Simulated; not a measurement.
# AgBiS2, PBE: a self-consistent calculation at fixed positions

Program: an electronic-structure code (development build), plane waves with its own PAW datasets. The cell is a known structure type with other elements put in, then strained and with its atoms displaced. It was generated, and needn't be a real material.

## Input

Lengths are in Å, energies in eV and positions fractional. Keys for the starting density, mixing and convergence are left out.

```yaml
crystal:
  lattice:
    - [1.198285, -3.801693, 0.033845]
    - [-0.05358, 2.097668, -3.431873]
    - [5.599363, 3.796832, 0.069202]
  atoms:
    - { symbol: Ag, position: [0.997469, 0.985814, 0.990003] }
    - { symbol: Bi, position: [0.481148, 0.504187, 0.48969] }
    - { symbol: S, position: [0.254824, 0.742478, 0.778666] }
    - { symbol: S, position: [0.758317, 0.284313, 0.226997] }
kpoints:
  mp_grid: { grid: [5, 5, 3], shift: [0.5, 0.0, 0.5] }
magnetization:
  spin_polarized: false
scf:
  occupations: { method: fermi_dirac }
  lower_state_search: "off"
hamiltonian:
  pseudopotentials: { kind: paw }
  xc: pbe
basis:
  ecutwfc: 420
```

## Result

- Free energy: -21792.0258 eV per cell, -5448.0064 eV per atom (its zero depends on the PAW datasets)
- Energy extrapolated to zero smearing: -21792.0249 eV per cell
- Valence electrons: 46
- k-points at the start of the run: 38
- Spin: not polarised

Electrons near each atom are the smooth valence density's integral over a sphere (radii in Å: Ag 1.40, Bi 1.40, S 1.32). The spheres may overlap, only waves up to 11 Å⁻¹ are summed, and the values aren't ionic charges.

| Atom | Electrons |
|---|---|
| Ag 1 | 17.97 |
| Bi 2 | 12.61 |
| S 3 | 5.25 |
| S 4 | 5.26 |

Long-wave Fourier components of the smooth valence density, as the integral over the cell of the density times exp(-iG·r), in electrons:

| h k l | d, Å | Re | Im |
|---|---|---|---|
| 0 0 1 | 6.405 | 6.21 | 0.26 |
| 0 1 0 | 3.422 | 4.00 | 1.54 |
| 1 -1 -1 | 3.408 | 4.53 | -2.58 |
| 1 0 0 | 3.377 | 5.02 | -0.80 |
| 1 -1 0 | 3.292 | 15.9 | -0.01 |
| 1 0 -1 | 3.235 | 15.9 | -0.03 |
| 0 1 1 | 3.233 | 15.7 | 2.94 |
| 0 0 2 | 3.202 | 15.8 | 2.94 |
| 0 1 -1 | 2.841 | 24.0 | -0.65 |
| 1 0 1 | 2.789 | 23.5 | 1.98 |
| 1 -1 -2 | 2.788 | 23.4 | -1.91 |
| 1 -1 1 | 2.607 | 3.75 | -1.53 |
| 1 0 -2 | 2.563 | 3.36 | -1.14 |
| 0 1 2 | 2.542 | 3.74 | 1.78 |

This state isn't known to be the ground state.
